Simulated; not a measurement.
# PrB2Co3, PBE: a self-consistent calculation at fixed positions

Program: an electronic-structure code (development build), plane waves with its own PAW datasets. The cell is a known structure type with other elements put in, then strained and with its atoms displaced. It was generated, and needn't be a real material.

## Input

Lengths are in Å, energies in eV and positions fractional. Keys for the starting density, mixing and convergence are left out.

```yaml
crystal:
  lattice:
    - [2.608709, 4.393143, -0.134315]
    - [-2.638007, 4.410059, -0.041325]
    - [-0.056173, -0.061257, 3.175122]
  atoms:
    - { symbol: Pr, position: [0.030104, 0.025174, 0.014809] }
    - { symbol: B, position: [0.339187, 0.306261, 0.059447] }
    - { symbol: B, position: [0.661267, 0.68794, 0.079917] }
    - { symbol: Co, position: [0.530399, 0.467805, 0.551808] }
    - { symbol: Co, position: [0.512301, 0.957127, 0.549481] }
    - { symbol: Co, position: [0.02572, 0.516956, 0.481621] }
kpoints:
  mp_grid: { grid: [4, 4, 6], shift: [0.5, 0.5, 0.0] }
magnetization:
  spin_polarized: false
scf:
  occupations: { method: gaussian, width: 0.1267 }
  lower_state_search: "off"
hamiltonian:
  pseudopotentials: { kind: paw }
  xc: pbe
basis:
  ecutwfc: 420
```

## Result

- Free energy: -22626.0458 eV per cell, -3771.0076 eV per atom (its zero depends on the PAW datasets)
- Energy extrapolated to zero smearing: -22626.0025 eV per cell
- Valence electrons: 70
- k-points at the start of the run: 48
- Spin: not polarised

Electrons near each atom are the smooth valence density's integral over a sphere (radii in Å: Pr 1.40, B 1.15, Co 1.39). The spheres may overlap, only waves up to 11 Å⁻¹ are summed, and the values aren't ionic charges.

| Atom | Electrons |
|---|---|
| Pr 1 | 10.61 |
| B 2 | 2.83 |
| B 3 | 2.95 |
| Co 4 | 16.96 |
| Co 5 | 17.26 |
| Co 6 | 17.07 |

Long-wave Fourier components of the smooth valence density, as its integral over the cell times exp(-iG·r), in electrons:

| h k l | d, Å | Re | Im |
|---|---|---|---|
| 0 1 0 | 4.520 | -7.88 | 1.14 |
| 1 0 0 | 4.490 | -8.37 | -0.07 |
| 1 1 0 | 4.399 | -8.35 | -1.72 |
| 0 0 1 | 3.172 | -28.8 | 4.72 |
| 1 0 -1 | 2.655 | 15.2 | 6.57 |
| 1 1 -1 | 2.622 | 13.3 | -4.31 |
| 1 -1 0 | 2.622 | -5.42 | 0.03 |
| 0 1 1 | 2.609 | 15.3 | -1.64 |
| 0 1 -1 | 2.584 | 15.1 | -3.80 |
| 1 2 0 | 2.568 | -5.23 | -13.9 |
| 2 1 0 | 2.551 | -4.81 | 6.06 |
| 1 0 1 | 2.531 | 12.3 | -10.2 |
| 1 1 1 | 2.526 | 14.4 | -0.74 |
| 0 2 0 | 2.260 | 31.0 | 6.34 |

This state isn't known to be the ground state.
